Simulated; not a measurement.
# Ca2H2Br2As2Li2Be2, r2SCAN: a self-consistent calculation at fixed positions

Program: an electronic-structure code (development build), plane waves with its own PAW datasets. The cell is a stack of two films. It was generated, and needn't be a real material.

## Input

Lengths are in Å, energies in eV and positions fractional. Keys for the starting density, mixing and convergence are left out.

```yaml
crystal:
  lattice:
    - [7.126489, -0.000918, 0.082608]
    - [0.000494, -3.710514, 0.007904]
    - [0.100584, -0.017876, 8.787606]
  atoms:
    - { symbol: Ca, position: [0.12219, 0.60379, 0.383123] }
    - { symbol: Ca, position: [0.843894, 0.105582, 0.131138] }
    - { symbol: H, position: [0.98231, 0.095245, 0.379616] }
    - { symbol: H, position: [0.993099, 0.603919, 0.117328] }
    - { symbol: Br, position: [0.644413, 0.597545, 0.37457] }
    - { symbol: Br, position: [0.332625, 0.119478, 0.130866] }
    - { symbol: As, position: [0.098291, 0.704901, 0.863596] }
    - { symbol: As, position: [0.550072, 0.201586, 0.665361] }
    - { symbol: Li, position: [0.687937, 0.698164, 0.861789] }
    - { symbol: Li, position: [0.967628, 0.203216, 0.678379] }
    - { symbol: Be, position: [0.327493, 0.214507, 0.859497] }
    - { symbol: Be, position: [0.322312, 0.68993, 0.673672] }
kpoints:
  mp_grid: { grid: [3, 5, 2], shift: [0.0, 0.0, 0.5] }
magnetization:
  spin_polarized: false
scf:
  occupations: { method: fermi_dirac }
  lower_state_search: "off"
hamiltonian:
  pseudopotentials: { kind: paw }
  xc: r2scan
basis:
  ecutwfc: 500
```

## Result

- Free energy: -19593.2069 eV per cell, -1632.7672 eV per atom (its zero depends on the PAW datasets)
- Energy extrapolated to zero smearing: -19593.1704 eV per cell
- Valence electrons: 76
- k-points at the start of the run: 15
- Spin: not polarised

Electrons near each atom are the smooth valence density's integral over a sphere (radii in Å: Ca 1.40, H 0.66, Br 1.40, As 1.40, Li 1.40, Be 1.31). The spheres may overlap, only waves up to 11 Å⁻¹ are summed, and the values aren't ionic charges.

| Atom | Electrons |
|---|---|
| Ca 1 | 8.40 |
| Ca 2 | 8.41 |
| H 3 | 0.69 |
| H 4 | 0.68 |
| Br 5 | 6.11 |
| Br 6 | 6.13 |
| As 7 | 14.11 |
| As 8 | 14.04 |
| Li 9 | 2.51 |
| Li 10 | 2.55 |
| Be 11 | 1.75 |
| Be 12 | 1.74 |

Long-wave Fourier components of the smooth valence density, as its integral over the cell times exp(-iG·r), in electrons:

| h k l | d, Å | Re | Im |
|---|---|---|---|
| 0 0 1 | 8.786 | 2.19 | 7.17 |
| 1 0 0 | 7.125 | 4.52 | -2.75 |
| 1 0 1 | 5.597 | 14.1 | -10.3 |
| 1 0 -1 | 5.473 | 7.99 | 2.36 |
| 0 0 2 | 4.393 | -10.8 | 2.09 |
| 1 0 2 | 3.778 | 15.0 | 15.6 |
| 0 1 0 | 3.711 | -0.32 | -0.41 |
| 1 0 -2 | 3.701 | -7.60 | -18.3 |
| 2 0 0 | 3.562 | 9.16 | -17.2 |
| 0 1 1 | 3.423 | 6.29 | 5.99 |
| 0 1 -1 | 3.413 | 4.87 | 5.35 |
| 2 0 1 | 3.328 | 6.74 | 20.5 |
| 1 1 0 | 3.291 | 4.89 | 21.5 |
| 1 -1 0 | 3.291 | -14.9 | -10.9 |

This state isn't known to be the ground state.
